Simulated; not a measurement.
# Pd2Eu2Tl4, PBE: a self-consistent calculation at fixed positions

Program: an electronic-structure code (development build), plane waves with its own PAW datasets. The cell matches entry 7221480 of the Crystallography Open Database, at 1.023 times its volume per atom.

## Input

Lengths are in Å, energies in eV and positions fractional. Keys for the starting density, mixing and convergence are left out.

```yaml
crystal:
  lattice:
    - [2.25425525, 5.43854698, 0.0]
    - [2.25425525, -5.43854698, 0.0]
    - [0.0, 0.0, -8.19429644]
  atoms:
    - { symbol: Pd, position: [0.28306, 0.71694, 0.75] }
    - { symbol: Pd, position: [0.71694, 0.28306, 0.25] }
    - { symbol: Eu, position: [0.56698, 0.43302, 0.75] }
    - { symbol: Eu, position: [0.43302, 0.56698, 0.25] }
    - { symbol: Tl, position: [0.14403, 0.85597, 0.44878] }
    - { symbol: Tl, position: [0.85597, 0.14403, 0.94878] }
    - { symbol: Tl, position: [0.85597, 0.14403, 0.55122] }
    - { symbol: Tl, position: [0.14403, 0.85597, 0.05122] }
kpoints:
  mp_grid: { grid: [4, 4, 3], shift: [0.0, 0.0, 0.5] }
magnetization:
  spin_polarized: true
scf:
  occupations: { method: cold, width: 0.0945 }
hamiltonian:
  pseudopotentials: { kind: paw }
  xc: pbe
basis:
  ecutwfc: 420
```

## Result

- Free energy: -77258.7077 eV per cell, -9657.3385 eV per atom (its zero depends on the PAW datasets)
- Energy extrapolated to zero smearing: -77258.7489 eV per cell
- Valence electrons: 122
- k-points at the start of the run: 14
- Spin: collinear
- Total spin moment of the cell: about 14.2 μB

Electrons near each atom are the smooth valence density's integral over a sphere (radii in Å: Pd 1.40, Eu 1.40, Tl 1.40). The spheres may overlap, only waves up to 11 Å⁻¹ are summed, and the values aren't ionic charges. The spin moments are the program's own, from other spheres that don't overlap.

| Atom | Electrons | Spin moment, μB |
|---|---|---|
| Pd 1 | 17.28 | -0.01 |
| Pd 2 | 17.28 | -0.01 |
| Eu 3 | 14.79 | 6.81 |
| Eu 4 | 14.79 | 6.81 |
| Tl 5 | 11.35 | 0.01 |
| Tl 6 | 11.35 | 0.01 |
| Tl 7 | 11.35 | 0.01 |
| Tl 8 | 11.35 | 0.01 |

Long-wave Fourier components of the smooth valence density, as its integral over the cell times exp(-iG·r), in electrons:

| h k l | d, Å | Re | Im |
|---|---|---|---|
| 1 -1 0 | 5.439 | -20.3 | 0.00 |
| 1 -1 1 | 4.531 | -4.69 | 0.00 |
| 1 -1 -1 | 4.531 | 4.69 | 0.00 |
| 0 1 0 | 4.165 | -5.56 | 0.00 |
| 1 0 0 | 4.165 | -5.56 | 0.00 |
| 0 0 2 | 4.097 | -23.7 | 0.00 |
| 0 1 1 | 3.713 | -8.71 | 0.00 |
| 0 1 -1 | 3.713 | 8.71 | 0.00 |
| 1 0 1 | 3.713 | 8.71 | 0.00 |
| 1 0 -1 | 3.713 | -8.71 | 0.00 |
| 1 -1 2 | 3.272 | 3.21 | 0.00 |
| 1 -1 -2 | 3.272 | 3.21 | 0.00 |
| 0 1 2 | 2.921 | 35.3 | 0.00 |
| 0 1 -2 | 2.921 | 35.3 | 0.00 |

This state isn't known to be the ground state.
